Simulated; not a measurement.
# Mn2Se4Cs4, B3LYP: a self-consistent calculation at fixed positions

Program: an electronic-structure code (development build), plane waves with its own PAW datasets. The cell matches entry 1539896 of the Crystallography Open Database, at 1.031 times its volume per atom.

## Input

Lengths are in Å, energies in eV and positions fractional. Keys for the starting density, mixing and convergence are left out.

```yaml
crystal:
  lattice:
    - [0.0, 0.0, 6.752275]
    - [7.666519, 0.0, 0.0]
    - [3.83326, 7.234652, -3.376137]
  atoms:
    - { symbol: Mn, position: [0.25, 0.0, 0.0] }
    - { symbol: Mn, position: [0.75, 0.0, 0.0] }
    - { symbol: Se, position: [0.90209, 0.27841, 0.80418] }
    - { symbol: Se, position: [0.09791, 0.72159, 0.19582] }
    - { symbol: Se, position: [0.59791, 0.08259, 0.19582] }
    - { symbol: Se, position: [0.40209, 0.91741, 0.80418] }
    - { symbol: Cs, position: [0.14886, 0.19093, 0.29772] }
    - { symbol: Cs, position: [0.85114, 0.80907, 0.70228] }
    - { symbol: Cs, position: [0.35114, 0.48865, 0.70228] }
    - { symbol: Cs, position: [0.64886, 0.51135, 0.29772] }
kpoints:
  mp_grid: { grid: [2, 2, 2], shift: [0, 0, 0] }
magnetization:
  spin_polarized: false
scf:
  occupations: { method: fermi_dirac, width: 0.011 }
hamiltonian:
  pseudopotentials: { kind: paw }
  xc: b3lyp
basis:
  ecutwfc: 420
```

## Result

The hybrid ran on the mesh above. Its free energy and density were then corrected to a 3×3×3 mesh, by adding the change that a BLYP run showed between the two meshes.

- Free energy: -52477.3373 eV per cell, -5247.7337 eV per atom (its zero depends on the PAW datasets)
- Valence electrons: 130
- k-points at the start of the run: 5
- Spin: not polarised

Electrons near each atom are the smooth valence density's integral over a sphere (radii in Å: Mn 1.40, Se 1.40, Cs 1.40). The spheres may overlap, only waves up to 11 Å⁻¹ are summed, and the values aren't ionic charges.

| Atom | Electrons |
|---|---|
| Mn 1 | 14.13 |
| Mn 2 | 14.13 |
| Se 3 | 15.04 |
| Se 4 | 15.04 |
| Se 5 | 15.04 |
| Se 6 | 15.04 |
| Cs 7 | 6.70 |
| Cs 8 | 6.70 |
| Cs 9 | 6.70 |
| Cs 10 | 6.70 |

Long-wave Fourier components of the smooth valence density, as its integral over the cell times exp(-iG·r), in electrons:

| h k l | d, Å | Re | Im |
|---|---|---|---|
| 0 0 1 | 7.235 | 39.5 | 0.00 |
| 0 1 1 | 6.774 | 39.3 | 0.00 |
| 0 1 0 | 6.774 | 39.3 | 0.00 |
| 1 1 1 | 4.150 | 28.9 | 0.00 |
| 1 1 -1 | 4.150 | -28.9 | 0.00 |
| 1 -1 -2 | 4.150 | 28.9 | 0.00 |
| 1 -1 0 | 4.150 | -28.9 | 0.00 |
| 0 1 2 | 4.082 | 27.6 | 0.00 |
| 0 1 -1 | 4.082 | 27.6 | 0.00 |
| 0 2 1 | 3.833 | -16.6 | 0.00 |
| 0 0 2 | 3.617 | -28.7 | 0.00 |
| 0 2 2 | 3.387 | 13.7 | 0.00 |
| 0 2 0 | 3.387 | 13.7 | 0.00 |
| 2 0 -1 | 3.376 | 39.8 | 0.00 |

This state isn't known to be the ground state.
